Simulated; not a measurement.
# Bi2S, r2SCAN: a self-consistent calculation at fixed positions

Program: an electronic-structure code (development build), plane waves with its own PAW datasets. The cell is a known structure type with other elements put in, at an estimated volume. It was generated, and needn't be a real material.

## Input

Lengths are in Å, energies in eV and positions fractional. Keys for the starting density, mixing and convergence are left out.

```yaml
crystal:
  lattice:
    - [0.0, 3.568165, 3.568165]
    - [3.568165, 0.0, 3.568165]
    - [3.568165, 3.568165, 0.0]
  atoms:
    - { symbol: Bi, position: [0.25, 0.25, 0.25] }
    - { symbol: Bi, position: [0.75, 0.75, 0.75] }
    - { symbol: S, position: [0.0, 0.0, 0.0] }
kpoints:
  mp_grid: { grid: [5, 5, 5], shift: [0.0, 0.0, 0.0] }
magnetization:
  spin_polarized: false
scf:
  occupations: { method: fermi_dirac }
  lower_state_search: "off"
hamiltonian:
  pseudopotentials: { kind: paw }
  xc: r2scan
basis:
  ecutwfc: 500
```

## Result

- Free energy: -25726.6244 eV per cell, -8575.5415 eV per atom (its zero depends on the PAW datasets)
- Energy extrapolated to zero smearing: -25726.5768 eV per cell
- Valence electrons: 36
- k-points at the start of the run: 10
- Spin: not polarised

Electrons near each atom are the smooth valence density's integral over a sphere (radii in Å: Bi 1.40, S 1.32). The spheres may overlap, only waves up to 11 Å⁻¹ are summed, and the values aren't ionic charges.

| Atom | Electrons |
|---|---|
| Bi 1 | 12.66 |
| Bi 2 | 12.66 |
| S 3 | 5.11 |

Long-wave Fourier components of the smooth valence density, as its integral over the cell times exp(-iG·r), in electrons:

| h k l | d, Å | Re | Im |
|---|---|---|---|
| 0 0 1 | 4.120 | 3.89 | 0.00 |
| 0 1 0 | 4.120 | 3.89 | 0.00 |
| 1 0 0 | 4.120 | 3.89 | 0.00 |
| 1 1 1 | 4.120 | 3.89 | 0.00 |
| 0 1 1 | 3.568 | -15.1 | 0.00 |
| 1 0 1 | 3.568 | -15.1 | 0.00 |
| 1 1 0 | 3.568 | -15.1 | 0.00 |
| 0 1 -1 | 2.523 | 14.5 | 0.00 |
| 1 0 -1 | 2.523 | 14.5 | 0.00 |
| 1 1 2 | 2.523 | 14.5 | 0.00 |
| 1 2 1 | 2.523 | 14.5 | 0.00 |
| 1 -1 0 | 2.523 | 14.5 | 0.00 |
| 2 1 1 | 2.523 | 14.5 | 0.00 |
| 0 1 2 | 2.152 | 1.02 | 0.00 |

This state isn't known to be the ground state.
